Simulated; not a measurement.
# Rh2Ga6, PBE: a self-consistent calculation at fixed positions

Program: an electronic-structure code (development build), plane waves with its own PAW datasets. The cell is a slab in vacuum. It was generated, and needn't be a real material.

## Input

Lengths are in Å, energies in eV and positions fractional. Keys for the starting density, mixing and convergence are left out.

```yaml
crystal:
  lattice:
    - [3.083338, 0.0, 0.0]
    - [0.330638, -8.502191, 0.0]
    - [0.0, 0.0, 20.61650352]
  atoms:
    - { symbol: Rh, position: [0.329489, 0.63238, 0.42845989] }
    - { symbol: Rh, position: [0.832223, 0.141322, 0.41229106] }
    - { symbol: Ga, position: [0.809684, 0.416349, 0.46664392] }
    - { symbol: Ga, position: [0.807386, 0.917558, 0.58770895] }
    - { symbol: Ga, position: [0.244532, 0.650816, 0.54518718] }
    - { symbol: Ga, position: [0.24906, 0.125139, 0.50646062] }
    - { symbol: Ga, position: [0.762058, 0.831812, 0.46570314] }
    - { symbol: Ga, position: [0.761915, 0.348343, 0.58161705] }
kpoints:
  mp_grid: { grid: [6, 2, 1], shift: [0.0, 0.5, 0.0] }
magnetization:
  spin_polarized: false
scf:
  occupations: { method: gaussian, width: 0.1022 }
  lower_state_search: "off"
hamiltonian:
  pseudopotentials: { kind: paw }
  xc: pbe
efield:
  axis: 3
  dipole_correction: true
basis:
  ecutwfc: 420
```

## Result

- Free energy: -35501.3244 eV per cell, -4437.6655 eV per atom (its zero depends on the PAW datasets)
- Energy extrapolated to zero smearing: -35501.3197 eV per cell
- Valence electrons: 112
- k-points at the start of the run: 6
- Spin: not polarised

Electrons near each atom are the smooth valence density's integral over a sphere (radii in Å: Rh 1.40, Ga 1.40). The spheres may overlap, only waves up to 11 Å⁻¹ are summed, and the values aren't ionic charges.

| Atom | Electrons |
|---|---|
| Rh 1 | 16.40 |
| Rh 2 | 16.10 |
| Ga 3 | 12.17 |
| Ga 4 | 11.82 |
| Ga 5 | 12.04 |
| Ga 6 | 12.10 |
| Ga 7 | 12.24 |
| Ga 8 | 11.83 |

Long-wave Fourier components of the smooth valence density, as the integral over the cell of the density times exp(-iG·r), in electrons:

| h k l | d, Å | Re | Im |
|---|---|---|---|
| 0 0 1 | 20.616 | -102 | -4.37 |
| 0 0 2 | 10.308 | 75.4 | 8.03 |
| 0 1 0 | 8.502 | -0.20 | 1.31 |
| 0 1 1 | 7.860 | -0.15 | -1.06 |
| 0 1 -1 | 7.860 | 1.96 | -2.59 |
| 0 0 3 | 6.872 | -40.5 | -10.5 |
| 0 1 2 | 6.559 | -1.18 | 1.53 |
| 0 1 -2 | 6.559 | -3.84 | 4.47 |
| 0 1 3 | 5.345 | 3.31 | -1.84 |
| 0 1 -3 | 5.345 | 4.33 | -5.94 |
| 0 0 4 | 5.154 | 7.16 | 11.6 |
| 0 1 4 | 4.407 | -4.72 | 1.12 |
| 0 1 -4 | 4.407 | -2.49 | 5.94 |
| 0 2 0 | 4.251 | -5.68 | -9.72 |

This state isn't known to be the ground state.
